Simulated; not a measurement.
# Ag2Se6Ta2, PBEsol: a self-consistent calculation at fixed positions

Program: an electronic-structure code (development build), plane waves with its own PAW datasets. The cell is a known structure type with other elements put in, then strained and with its atoms displaced. It was generated, and needn't be a real material.

## Input

Lengths are in Å, energies in eV and positions fractional. Keys for the starting density, mixing and convergence are left out.

```yaml
crystal:
  lattice:
    - [3.587585, -0.003776, -0.013815]
    - [1.801657, -7.460492, -0.016385]
    - [0.031713, -0.010445, -8.188899]
  atoms:
    - { symbol: Ag, position: [0.07271, 0.006125, 0.754908] }
    - { symbol: Ag, position: [0.930763, 0.980365, 0.250919] }
    - { symbol: Se, position: [0.801565, 0.225996, 0.049083] }
    - { symbol: Se, position: [0.224655, 0.78386, 0.515857] }
    - { symbol: Se, position: [0.725904, 0.654619, 0.84143] }
    - { symbol: Se, position: [0.358557, 0.352792, 0.316754] }
    - { symbol: Ta, position: [0.232126, 0.492029, 0.000923] }
    - { symbol: Ta, position: [0.669066, 0.509353, 0.530087] }
    - { symbol: Se, position: [0.732199, 0.675348, 0.197228] }
    - { symbol: Se, position: [0.28981, 0.367451, 0.655933] }
kpoints:
  mp_grid: { grid: [5, 3, 3], shift: [0.0, 0.0, 0.5] }
magnetization:
  spin_polarized: false
scf:
  occupations: { method: fermi_dirac }
  lower_state_search: "off"
hamiltonian:
  pseudopotentials: { kind: paw }
  xc: pbesol
basis:
  ecutwfc: 420
```

## Result

- Free energy: -67203.7715 eV per cell, -6720.3772 eV per atom (its zero depends on the PAW datasets)
- Energy extrapolated to zero smearing: -67203.7391 eV per cell
- Valence electrons: 160
- k-points at the start of the run: 23
- Spin: not polarised

Electrons near each atom are the smooth valence density's integral over a sphere (radii in Å: Ag 1.40, Se 1.40, Ta 1.40). The spheres may overlap, only waves up to 11 Å⁻¹ are summed, and the values aren't ionic charges.

| Atom | Electrons |
|---|---|
| Ag 1 | 17.89 |
| Ag 2 | 18.02 |
| Se 3 | 15.13 |
| Se 4 | 15.21 |
| Se 5 | 15.26 |
| Se 6 | 15.10 |
| Ta 7 | 11.23 |
| Ta 8 | 11.66 |
| Se 9 | 15.05 |
| Se 10 | 15.54 |

Long-wave Fourier components of the smooth valence density, as its integral over the cell times exp(-iG·r), in electrons:

| h k l | d, Å | Re | Im |
|---|---|---|---|
| 0 0 1 | 8.189 | -1.44 | -3.81 |
| 0 1 0 | 7.459 | -16.3 | 4.13 |
| 0 1 1 | 5.521 | -0.88 | -10.2 |
| 0 1 -1 | 5.507 | 4.20 | -4.46 |
| 0 0 2 | 4.094 | -19.0 | -10.6 |
| 0 2 0 | 3.729 | 5.26 | 6.33 |
| 0 1 2 | 3.593 | -32.1 | -0.32 |
| 0 1 -2 | 3.585 | -16.3 | -3.79 |
| 1 1 0 | 3.490 | 21.7 | 5.51 |
| 1 0 0 | 3.486 | 14.3 | 1.13 |
| 0 2 1 | 3.397 | 1.63 | -17.6 |
| 0 2 -1 | 3.391 | -6.06 | -35.6 |
| 1 1 1 | 3.220 | 9.18 | -6.24 |
| 1 0 1 | 3.216 | 26.2 | 29.9 |

This state isn't known to be the ground state.
